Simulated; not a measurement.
# In8Ca4, LDA: a self-consistent calculation at fixed positions

Program: an electronic-structure code (development build), plane waves with its own PAW datasets. The cell is a known structure type with other elements put in, at an estimated volume. It was generated, and needn't be a real material.

## Input

Lengths are in Å, energies in eV and positions fractional. Keys for the starting density, mixing and convergence are left out.

```yaml
crystal:
  lattice:
    - [2.988161, 5.175644, 0.0]
    - [-2.988161, 5.175644, 0.0]
    - [0.0, 0.0, 9.930851]
  atoms:
    - { symbol: In, position: [0.0, 0.0, 0.0] }
    - { symbol: In, position: [0.0, 0.0, 0.5] }
    - { symbol: In, position: [0.833, 0.833, 0.25] }
    - { symbol: In, position: [0.167, 0.666, 0.75] }
    - { symbol: In, position: [0.334, 0.833, 0.25] }
    - { symbol: In, position: [0.167, 0.167, 0.75] }
    - { symbol: In, position: [0.833, 0.334, 0.25] }
    - { symbol: In, position: [0.666, 0.167, 0.75] }
    - { symbol: Ca, position: [0.3333, 0.3334, 0.056] }
    - { symbol: Ca, position: [0.6666, 0.6667, 0.556] }
    - { symbol: Ca, position: [0.3333, 0.3334, 0.444] }
    - { symbol: Ca, position: [0.6667, 0.6667, 0.944] }
kpoints:
  mp_grid: { grid: [4, 4, 2], shift: [0.0, 0.0, 0.5] }
magnetization:
  spin_polarized: false
scf:
  occupations: { method: fermi_dirac, width: 0.1109 }
  lower_state_search: "off"
hamiltonian:
  pseudopotentials: { kind: paw }
  xc: lda
basis:
  ecutwfc: 420
```

## Result

- Free energy: -50752.6828 eV per cell, -4229.3902 eV per atom (its zero depends on the PAW datasets)
- Energy extrapolated to zero smearing: -50752.4908 eV per cell
- Valence electrons: 144
- k-points at the start of the run: 10
- Spin: not polarised

Electrons near each atom are the smooth valence density's integral over a sphere (radii in Å: In 1.40, Ca 1.40). The spheres may overlap, only waves up to 11 Å⁻¹ are summed, and the values aren't ionic charges.

| Atom | Electrons |
|---|---|
| In 1 | 11.55 |
| In 2 | 11.55 |
| In 3 | 11.57 |
| In 4 | 11.57 |
| In 5 | 11.57 |
| In 6 | 11.57 |
| In 7 | 11.57 |
| In 8 | 11.57 |
| Ca 9 | 8.42 |
| Ca 10 | 8.42 |
| Ca 11 | 8.42 |
| Ca 12 | 8.42 |

Long-wave Fourier components of the smooth valence density, as its integral over the cell times exp(-iG·r), in electrons:

| h k l | d, Å | Re | Im |
|---|---|---|---|
| 0 1 0 | 5.176 | 15.9 | 0.00 |
| 1 0 0 | 5.176 | 15.9 | 0.00 |
| 1 1 0 | 5.176 | 15.9 | 0.00 |
| 0 0 2 | 4.965 | -18.3 | 0.00 |
| 0 1 1 | 4.590 | 8.69 | 0.00 |
| 0 1 -1 | 4.590 | -8.69 | 0.00 |
| 1 0 1 | 4.590 | 8.69 | 0.00 |
| 1 0 -1 | 4.590 | -8.68 | 0.00 |
| 1 1 1 | 4.590 | -8.69 | 0.00 |
| 1 1 -1 | 4.590 | 8.68 | 0.00 |
| 0 1 2 | 3.583 | -0.79 | 0.00 |
| 0 1 -2 | 3.583 | -0.79 | 0.00 |
| 1 0 2 | 3.583 | -0.79 | 0.00 |
| 1 0 -2 | 3.583 | -0.79 | 0.00 |

This state isn't known to be the ground state.
